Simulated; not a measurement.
# Sb2, HSE06 with spin-orbit coupling: a self-consistent calculation at fixed positions

Program: an electronic-structure code (development build), plane waves with its own PAW datasets. The cell is a crystal's, with a point defect. It was generated, and needn't be a real material.

## Input

Lengths are in Å, energies in eV and positions fractional. Keys for the starting density, mixing and convergence are left out.

```yaml
crystal:
  lattice:
    - [4.495184, 0.011006, -0.015473]
    - [-2.23806, 3.758294, 0.011197]
    - [-0.016604, 0.004288, 4.883524]
  atoms:
    - { symbol: Sb, position: [0.333083, 0.704076, 0.477238] }
    - { symbol: Sb, position: [0.707178, 0.374584, 0.481297] }
kpoints:
  mp_grid: { grid: [3, 3, 2], shift: [0, 0, 0] }
magnetization:
  noncollinear: true
  spin_orbit: true
scf:
  occupations: { method: fermi_dirac }
hamiltonian:
  pseudopotentials: { kind: paw_fr }
  xc: hse06
basis:
  ecutwfc: 420
```

## Result

The hybrid ran on the mesh above. Its free energy and density were then corrected to a 5×5×4 mesh, by adding the change that a PBE run showed between the two meshes.

- Free energy: -12970.4908 eV per cell, -6485.2454 eV per atom (its zero depends on the PAW datasets)
- Valence electrons: 30
- k-points at the start of the run: 10
- Spin: spinor wavefunctions, with every site's spin moment under 0.01 μB

Electrons near each atom are the smooth valence density's integral over a sphere (radii in Å: Sb 1.40). The spheres may overlap, only waves up to 11 Å⁻¹ are summed, and the values aren't ionic charges.

| Atom | Electrons |
|---|---|
| Sb 1 | 13.40 |
| Sb 2 | 13.40 |

Long-wave Fourier components of the smooth valence density, as its integral over the cell times exp(-iG·r), in electrons:

| h k l | d, Å | Re | Im |
|---|---|---|---|
| 0 0 1 | 4.883 | -23.5 | -3.08 |
| 1 0 0 | 3.868 | -8.12 | 1.03 |
| 1 -1 0 | 3.851 | -12.5 | -1.52 |
| 0 1 0 | 3.764 | -10.4 | 2.62 |
| 1 0 -1 | 3.039 | 6.89 | -1.81 |
| 1 -1 -1 | 3.034 | 10.5 | -0.10 |
| 1 0 1 | 3.025 | 6.68 | 0.03 |
| 1 -1 1 | 3.014 | 10.5 | 2.68 |
| 0 1 1 | 2.984 | 9.18 | -1.08 |
| 0 1 -1 | 2.978 | 8.22 | -3.26 |
| 0 0 2 | 2.442 | 14.2 | 3.79 |
| 2 -1 0 | 2.248 | 13.0 | -0.08 |
| 1 1 0 | 2.196 | 12.0 | -4.69 |
| 1 -2 0 | 2.186 | 12.1 | 4.65 |

This state isn't known to be the ground state.
